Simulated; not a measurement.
# F12Hg2Pt, a composed functional: a self-consistent calculation at fixed positions

Program: an electronic-structure code (development build), plane waves with its own PAW datasets. The cell is a known structure type with other elements put in, at an estimated volume. It was generated, and needn't be a real material.

## Input

Lengths are in Å, energies in eV and positions fractional. Keys for the starting density, mixing and convergence are left out.

```yaml
crystal:
  lattice:
    - [5.067723, 0.0, 0.0]
    - [2.283029, 4.913865, 0.0]
    - [0.162025, 2.226331, 8.384653]
  atoms:
    - { symbol: F, position: [0.323, 0.245, 0.223] }
    - { symbol: F, position: [0.677, 0.755, 0.777] }
    - { symbol: F, position: [0.134, 0.789, 0.286] }
    - { symbol: F, position: [0.866, 0.211, 0.714] }
    - { symbol: F, position: [0.682, 0.764, 0.126] }
    - { symbol: F, position: [0.318, 0.236, 0.874] }
    - { symbol: F, position: [0.771, 0.237, 0.37] }
    - { symbol: F, position: [0.229, 0.763, 0.63] }
    - { symbol: Hg, position: [0.7261, 0.01872, 0.22639] }
    - { symbol: Hg, position: [0.2739, 0.98128, 0.77361] }
    - { symbol: F, position: [0.684, 0.773, 0.427] }
    - { symbol: F, position: [0.316, 0.227, 0.573] }
    - { symbol: F, position: [0.8, 0.25, 0.048] }
    - { symbol: F, position: [0.2, 0.75, 0.952] }
    - { symbol: Pt, position: [0.5, 0.5, 0.5] }
kpoints:
  mp_grid: { grid: [4, 4, 2], shift: [0.0, 0.0, 0.0] }
magnetization:
  spin_polarized: false
scf:
  occupations: { method: fermi_dirac }
  lower_state_search: "off"
hamiltonian:
  pseudopotentials: { kind: paw }
  xc:
    exchange: { pbe: { weight: 1.0, kappa: 0.761, mu: 0.1422 } }
    correlation: pbe
basis:
  ecutwfc: 420
```

## Result

- Free energy: -49351.1288 eV per cell, -3290.0753 eV per atom (its zero depends on the PAW datasets)
- Energy extrapolated to zero smearing: -49350.9715 eV per cell
- Valence electrons: 142
- k-points at the start of the run: 20
- Spin: not polarised

Electrons near each atom are the smooth valence density's integral over a sphere (radii in Å: F 0.96, Hg 1.40, Pt 1.40). The spheres may overlap, only waves up to 11 Å⁻¹ are summed, and the values aren't ionic charges.

| Atom | Electrons |
|---|---|
| F 1 | 6.65 |
| F 2 | 6.65 |
| F 3 | 6.67 |
| F 4 | 6.67 |
| F 5 | 6.64 |
| F 6 | 6.64 |
| F 7 | 6.68 |
| F 8 | 6.68 |
| Hg 9 | 19.65 |
| Hg 10 | 19.65 |
| F 11 | 6.70 |
| F 12 | 6.70 |
| F 13 | 6.64 |
| F 14 | 6.64 |
| Pt 15 | 16.71 |

Long-wave Fourier components of the smooth valence density, as its integral over the cell times exp(-iG·r), in electrons:

| h k l | d, Å | Re | Im |
|---|---|---|---|
| 0 0 1 | 8.385 | -10.6 | 0.00 |
| 0 1 0 | 4.749 | 24.8 | 0.00 |
| 0 1 1 | 4.679 | 13.9 | 0.00 |
| 1 0 0 | 4.576 | -20.5 | 0.00 |
| 1 1 0 | 4.362 | 12.7 | 0.00 |
| 0 0 2 | 4.192 | -21.4 | 0.00 |
| 1 0 -1 | 4.185 | -21.5 | 0.00 |
| 1 1 1 | 4.124 | 21.6 | 0.00 |
| 1 0 1 | 3.867 | 46.2 | 0.00 |
| 0 1 -1 | 3.741 | 16.9 | 0.00 |
| 1 1 -1 | 3.657 | -43.7 | 0.00 |
| 0 1 2 | 3.640 | -43.1 | 0.00 |
| 1 1 2 | 3.271 | 18.6 | 0.00 |
| 1 0 -2 | 3.247 | -14.4 | 0.00 |

This state isn't known to be the ground state.
